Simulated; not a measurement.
# SmVO3, PBE: a self-consistent calculation at fixed positions

Program: an electronic-structure code (development build), plane waves with its own PAW datasets. The cell is a known structure type with other elements put in, then strained and with its atoms displaced. It was generated, and needn't be a real material.

## Input

Lengths are in Å, energies in eV and positions fractional. Keys for the starting density, mixing and convergence are left out.

```yaml
crystal:
  lattice:
    - [3.956221, -0.063421, 0.043319]
    - [-0.063421, 3.759951, -0.035767]
    - [0.053457, -0.044137, 4.94225]
  atoms:
    - { symbol: Sm, position: [0.012859, 0.984844, 0.034066] }
    - { symbol: V, position: [0.51351, 0.507462, 0.547667] }
    - { symbol: O, position: [0.595971, 0.470243, 0.213948] }
    - { symbol: O, position: [0.491548, 0.028813, 0.667751] }
    - { symbol: O, position: [0.016732, 0.539548, 0.717289] }
kpoints:
  mp_grid: { grid: [5, 5, 4], shift: [0.5, 0.5, 0.5] }
magnetization:
  spin_polarized: false
scf:
  occupations: { method: fermi_dirac }
  lower_state_search: "off"
hamiltonian:
  pseudopotentials: { kind: paw }
  xc: pbe
basis:
  ecutwfc: 420
```

## Result

- Free energy: -12859.5317 eV per cell, -2571.9063 eV per atom (its zero depends on the PAW datasets)
- Energy extrapolated to zero smearing: -12859.0887 eV per cell
- Valence electrons: 47
- k-points at the start of the run: 50
- Spin: not polarised

Electrons near each atom are the smooth valence density's integral over a sphere (radii in Å: Sm 1.40, V 1.40, O 0.95). The spheres may overlap, only waves up to 11 Å⁻¹ are summed, and the values aren't ionic charges.

| Atom | Electrons |
|---|---|
| Sm 1 | 13.67 |
| V 2 | 13.20 |
| O 3 | 5.72 |
| O 4 | 5.66 |
| O 5 | 5.63 |

Long-wave Fourier components of the smooth valence density, as the integral over the cell of the density times exp(-iG·r), in electrons:

| h k l | d, Å | Re | Im |
|---|---|---|---|
| 0 0 1 | 4.941 | -0.82 | 5.45 |
| 1 0 0 | 3.954 | -3.02 | 2.07 |
| 0 1 0 | 3.758 | -3.88 | 0.81 |
| 1 0 1 | 3.120 | 20.3 | -0.76 |
| 1 0 -1 | 3.055 | 14.3 | -0.44 |
| 0 1 -1 | 3.017 | 15.3 | 0.79 |
| 0 1 1 | 2.966 | 12.8 | 0.08 |
| 1 -1 0 | 2.769 | 10.3 | -6.38 |
| 1 1 0 | 2.681 | 11.1 | -0.59 |
| 0 0 2 | 2.470 | 3.34 | -13.6 |
| 1 -1 1 | 2.445 | 1.72 | -10.0 |
| 1 -1 -1 | 2.387 | 4.53 | 7.82 |
| 1 1 1 | 2.358 | 0.47 | -9.22 |
| 1 1 -1 | 2.355 | 6.15 | 9.44 |

This state isn't known to be the ground state. Spin polarisation was switched off, and a magnetic state may lie much lower.
